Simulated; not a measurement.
# Ir6Hf2B8, r2SCAN: a self-consistent calculation at fixed positions

Program: an electronic-structure code (development build), plane waves with its own PAW datasets. The cell is a slab in vacuum. It was generated, and needn't be a real material.

## Input

Lengths are in Å, energies in eV and positions fractional. Keys for the starting density, mixing and convergence are left out.

```yaml
crystal:
  lattice:
    - [3.54487, 0.0, 0.0]
    - [0.012381, -7.638274, 0.0]
    - [0.0, 0.0, 15.399797]
  atoms:
    - { symbol: Ir, position: [0.227674, 0.58582, 0.245272] }
    - { symbol: Ir, position: [0.71114, 0.270551, 0.229107] }
    - { symbol: Ir, position: [0.303861, 0.08968, 0.307812] }
    - { symbol: Ir, position: [0.765549, 0.740037, 0.050945] }
    - { symbol: Ir, position: [0.21285, 0.997739, 0.074517] }
    - { symbol: Ir, position: [0.819542, 0.637285, 0.397508] }
    - { symbol: Hf, position: [0.769429, 0.887584, 0.206744] }
    - { symbol: Hf, position: [0.296671, 0.402808, 0.085653] }
    - { symbol: B, position: [0.967547, 0.37251, 0.364805] }
    - { symbol: B, position: [0.498572, 0.380713, 0.35537] }
    - { symbol: B, position: [0.27876, 0.817984, 0.338756] }
    - { symbol: B, position: [0.704867, 0.578027, 0.178376] }
    - { symbol: B, position: [0.241904, 0.162461, 0.195945] }
    - { symbol: B, position: [0.761043, 0.988915, 0.38684] }
    - { symbol: B, position: [0.21733, 0.715664, 0.119632] }
    - { symbol: B, position: [0.769134, 0.148135, 0.103596] }
kpoints:
  mp_grid: { grid: [5, 3, 1], shift: [0.0, 0.5, 0.0] }
magnetization:
  spin_polarized: false
scf:
  occupations: { method: fermi_dirac, width: 0.1126 }
  lower_state_search: "off"
hamiltonian:
  pseudopotentials: { kind: paw }
  xc: r2scan
basis:
  ecutwfc: 500
```

## Result

- Free energy: -104404.9672 eV per cell, -6525.3105 eV per atom (its zero depends on the PAW datasets)
- Energy extrapolated to zero smearing: -104404.8259 eV per cell
- Valence electrons: 178
- k-points at the start of the run: 8
- Spin: not polarised

Electrons near each atom are the smooth valence density's integral over a sphere (radii in Å: Ir 1.40, Hf 1.40, B 1.15). The spheres may overlap, only waves up to 11 Å⁻¹ are summed, and the values aren't ionic charges.

| Atom | Electrons |
|---|---|
| Ir 1 | 16.47 |
| Ir 2 | 16.83 |
| Ir 3 | 16.86 |
| Ir 4 | 16.33 |
| Ir 5 | 16.38 |
| Ir 6 | 15.83 |
| Hf 7 | 24.22 |
| Hf 8 | 23.93 |
| B 9 | 2.96 |
| B 10 | 2.98 |
| B 11 | 2.72 |
| B 12 | 3.25 |
| B 13 | 3.97 |
| B 14 | 2.40 |
| B 15 | 3.42 |
| B 16 | 3.10 |

Long-wave Fourier components of the smooth valence density, as the integral over the cell of the density times exp(-iG·r), in electrons:

| h k l | d, Å | Re | Im |
|---|---|---|---|
| 0 0 1 | 15.400 | 42.0 | -127 |
| 0 0 2 | 7.700 | -29.9 | -34.1 |
| 0 1 0 | 7.638 | 1.00 | 12.0 |
| 0 1 1 | 6.843 | 7.48 | -4.67 |
| 0 1 -1 | 6.843 | -0.02 | 4.54 |
| 0 1 2 | 5.423 | -14.5 | 4.79 |
| 0 1 -2 | 5.423 | -9.51 | 11.6 |
| 0 0 3 | 5.133 | 4.66 | -18.6 |
| 0 1 3 | 4.261 | 5.97 | 14.5 |
| 0 1 -3 | 4.261 | -7.49 | -16.1 |
| 0 0 4 | 3.850 | 1.94 | -20.2 |
| 0 2 0 | 3.819 | 6.06 | 6.07 |
| 0 2 1 | 3.707 | 5.00 | 21.7 |
| 0 2 -1 | 3.707 | -0.66 | 31.5 |

This state isn't known to be the ground state.
